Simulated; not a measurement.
# Ru2Sn7NMg2, r2SCAN: a self-consistent calculation at fixed positions

Program: an electronic-structure code (development build), plane waves with its own PAW datasets. The cell is a crystal's, with a point defect. It was generated, and needn't be a real material.

## Input

Lengths are in Å, energies in eV and positions fractional. Keys for the starting density, mixing and convergence are left out.

```yaml
crystal:
  lattice:
    - [0.112649, 6.648477, -0.035586]
    - [6.567792, 0.112649, 0.094214]
    - [3.262155, 3.410048, -5.438966]
  atoms:
    - { symbol: Ru, position: [0.24461, 0.248209, 0.514321] }
    - { symbol: Ru, position: [0.763737, 0.740025, 0.514798] }
    - { symbol: Sn, position: [0.698054, 0.51792, 0.283255] }
    - { symbol: "N", position: [0.505352, 0.01524, 0.285109] }
    - { symbol: Sn, position: [0.017994, 0.205004, 0.278294] }
    - { symbol: Sn, position: [0.19532, 0.70847, 0.287425] }
    - { symbol: Sn, position: [0.781523, 0.287692, 0.733111] }
    - { symbol: Sn, position: [0.993007, 0.796272, 0.718796] }
    - { symbol: Sn, position: [0.492664, 0.991938, 0.722147] }
    - { symbol: Sn, position: [0.282326, 0.476391, 0.724829] }
    - { symbol: Mg, position: [0.989977, 0.000918, 0.003211] }
    - { symbol: Mg, position: [0.517031, 0.490099, 0.997767] }
kpoints:
  mp_grid: { grid: [3, 3, 4], shift: [0.5, 0.0, 0.5] }
magnetization:
  spin_polarized: false
scf:
  occupations: { method: gaussian, width: 0.0377 }
  lower_state_search: "off"
hamiltonian:
  pseudopotentials: { kind: paw }
  xc: r2scan
basis:
  ecutwfc: 500
```

## Result

- Free energy: -58286.7406 eV per cell, -4857.2284 eV per atom (its zero depends on the PAW datasets)
- Energy extrapolated to zero smearing: -58286.7389 eV per cell
- Valence electrons: 155
- k-points at the start of the run: 18
- Spin: not polarised

Electrons near each atom are the smooth valence density's integral over a sphere (radii in Å: Ru 1.40, Sn 1.40, N 1.02, Mg 1.40). The spheres may overlap, only waves up to 11 Å⁻¹ are summed, and the values aren't ionic charges.

| Atom | Electrons |
|---|---|
| Ru 1 | 15.23 |
| Ru 2 | 15.30 |
| Sn 3 | 12.36 |
| N 4 | 4.30 |
| Sn 5 | 12.34 |
| Sn 6 | 12.32 |
| Sn 7 | 12.39 |
| Sn 8 | 12.38 |
| Sn 9 | 12.33 |
| Sn 10 | 12.37 |
| Mg 11 | 9.10 |
| Mg 12 | 9.10 |

Long-wave Fourier components of the smooth valence density, as its integral over the cell times exp(-iG·r), in electrons:

| h k l | d, Å | Re | Im |
|---|---|---|---|
| 1 0 1 | 5.708 | -4.06 | -4.85 |
| 0 1 0 | 5.700 | -6.84 | -0.97 |
| 1 0 0 | 5.650 | 8.88 | 0.38 |
| 0 1 1 | 5.556 | 3.86 | 4.69 |
| 0 0 1 | 5.466 | -25.2 | 9.77 |
| 1 1 1 | 4.752 | 10.9 | -8.88 |
| 1 -1 0 | 4.591 | 21.4 | -3.84 |
| 1 1 0 | 3.609 | 2.17 | 0.84 |
| 1 -1 1 | 3.566 | -4.25 | -3.46 |
| 1 1 2 | 3.564 | -6.13 | 6.71 |
| 1 -1 -1 | 3.468 | -3.48 | 6.21 |
| 2 0 1 | 3.323 | 13.8 | 0.52 |
| 0 2 1 | 3.281 | 12.1 | 5.64 |
| 0 1 -1 | 3.226 | -0.29 | -6.57 |

This state isn't known to be the ground state.
